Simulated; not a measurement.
# GdO2Ce2, r2SCAN: a self-consistent calculation at fixed positions

Program: an electronic-structure code (development build), plane waves with its own PAW datasets. The cell is a known structure type with other elements put in, then strained and with its atoms displaced. It was generated, and needn't be a real material.

## Input

Lengths are in Å, energies in eV and positions fractional. Keys for the starting density, mixing and convergence are left out.

```yaml
crystal:
  lattice:
    - [-0.010986, 4.038239, -0.002565]
    - [4.046543, -0.010986, 0.002341]
    - [2.013783, 2.018006, -6.869407]
  atoms:
    - { symbol: Gd, position: [0.021343, 0.981833, 0.993669] }
    - { symbol: O, position: [0.260343, 0.739325, 0.497167] }
    - { symbol: O, position: [0.712911, 0.213904, 0.489466] }
    - { symbol: Ce, position: [0.322957, 0.332932, 0.331339] }
    - { symbol: Ce, position: [0.646091, 0.644713, 0.738906] }
kpoints:
  mp_grid: { grid: [5, 5, 3], shift: [0.5, 0.0, 0.5] }
magnetization:
  spin_polarized: false
scf:
  occupations: { method: methfessel_paxton, width: 0.0355 }
hamiltonian:
  pseudopotentials: { kind: paw }
  xc: r2scan
basis:
  ecutwfc: 500
```

## Result

- Free energy: -23658.7661 eV per cell, -4731.7532 eV per atom (its zero depends on the PAW datasets)
- Energy extrapolated to zero smearing: -23658.7663 eV per cell
- Valence electrons: 54
- k-points at the start of the run: 38
- Spin: not polarised

Electrons near each atom are the smooth valence density's integral over a sphere (radii in Å: Gd 1.40, O 0.95, Ce 1.40). The spheres may overlap, only waves up to 11 Å⁻¹ are summed, and the values aren't ionic charges.

| Atom | Electrons |
|---|---|
| Gd 1 | 15.93 |
| O 2 | 5.66 |
| O 3 | 5.67 |
| Ce 4 | 9.40 |
| Ce 5 | 9.29 |

Long-wave Fourier components of the smooth valence density, as its integral over the cell times exp(-iG·r), in electrons:

| h k l | d, Å | Re | Im |
|---|---|---|---|
| 0 0 1 | 6.869 | -0.96 | 1.40 |
| 0 1 0 | 3.883 | 6.10 | 1.00 |
| 0 1 1 | 3.880 | 3.20 | 3.05 |
| 1 0 1 | 3.876 | 5.71 | 0.20 |
| 1 0 0 | 3.873 | 4.10 | -2.49 |
| 0 0 2 | 3.435 | 13.3 | 5.78 |
| 0 1 -1 | 3.034 | 18.5 | 3.23 |
| 1 0 2 | 3.031 | 16.7 | -3.70 |
| 0 1 2 | 3.031 | 19.5 | -0.74 |
| 1 0 -1 | 3.027 | 20.0 | 0.98 |
| 1 -1 0 | 2.866 | 9.30 | -1.67 |
| 1 1 1 | 2.851 | 9.99 | -2.53 |
| 1 -1 1 | 2.647 | 15.6 | -1.76 |
| 1 -1 -1 | 2.643 | 15.0 | -4.14 |

This state isn't known to be the ground state.
